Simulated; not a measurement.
# Ni2P2Pr, LDA: a self-consistent calculation at fixed positions

Program: an electronic-structure code (development build), plane waves with its own PAW datasets. The cell is disordered. It was generated, and needn't be a real material.

## Input

Lengths are in Å, energies in eV and positions fractional. Keys for the starting density, mixing and convergence are left out.

```yaml
crystal:
  lattice:
    - [4.95465, -0.080387, -0.075407]
    - [0.094376, 3.899647, 0.107959]
    - [0.671308, -0.456504, 4.145513]
  atoms:
    - { symbol: Ni, position: [0.754402, 0.675621, 0.888515] }
    - { symbol: Ni, position: [0.409764, 0.106281, 0.040083] }
    - { symbol: P, position: [0.951255, 0.190595, 0.026442] }
    - { symbol: P, position: [0.725903, 0.163168, 0.599729] }
    - { symbol: Pr, position: [0.288838, 0.643843, 0.531017] }
kpoints:
  mp_grid: { grid: [4, 5, 4], shift: [0.0, 0.5, 0.0] }
magnetization:
  spin_polarized: false
scf:
  occupations: { method: fermi_dirac }
  lower_state_search: "off"
hamiltonian:
  pseudopotentials: { kind: paw }
  xc: lda
basis:
  ecutwfc: 420
```

## Result

- Free energy: -19753.1815 eV per cell, -3950.6363 eV per atom (its zero depends on the PAW datasets)
- Energy extrapolated to zero smearing: -19752.9555 eV per cell
- Valence electrons: 59
- k-points at the start of the run: 42
- Spin: not polarised

Electrons near each atom are the smooth valence density's integral over a sphere (radii in Å: Ni 1.38, P 1.39, Pr 1.40). The spheres may overlap, only waves up to 11 Å⁻¹ are summed, and the values aren't ionic charges.

| Atom | Electrons |
|---|---|
| Ni 1 | 18.13 |
| Ni 2 | 17.93 |
| P 3 | 4.87 |
| P 4 | 4.91 |
| Pr 5 | 10.51 |

Long-wave Fourier components of the smooth valence density, as its integral over the cell times exp(-iG·r), in electrons:

| h k l | d, Å | Re | Im |
|---|---|---|---|
| 1 0 0 | 4.902 | -12.7 | 2.91 |
| 0 0 1 | 4.166 | 19.3 | 8.93 |
| 0 1 0 | 3.890 | 2.73 | 5.33 |
| 1 0 1 | 3.433 | -18.7 | 11.1 |
| 1 1 0 | 3.076 | -18.4 | -2.41 |
| 1 -1 0 | 3.019 | 2.57 | -12.5 |
| 1 0 -1 | 2.967 | 2.78 | 5.21 |
| 0 1 -1 | 2.962 | 19.0 | 3.41 |
| 0 1 1 | 2.737 | -1.49 | -9.50 |
| 1 -1 1 | 2.643 | 8.42 | -11.9 |
| 1 1 1 | 2.510 | -21.3 | -8.92 |
| 2 0 0 | 2.451 | -10.6 | 13.9 |
| 1 1 -1 | 2.440 | -26.4 | -2.60 |
| 1 -1 -1 | 2.286 | 6.46 | -23.6 |

This state isn't known to be the ground state.
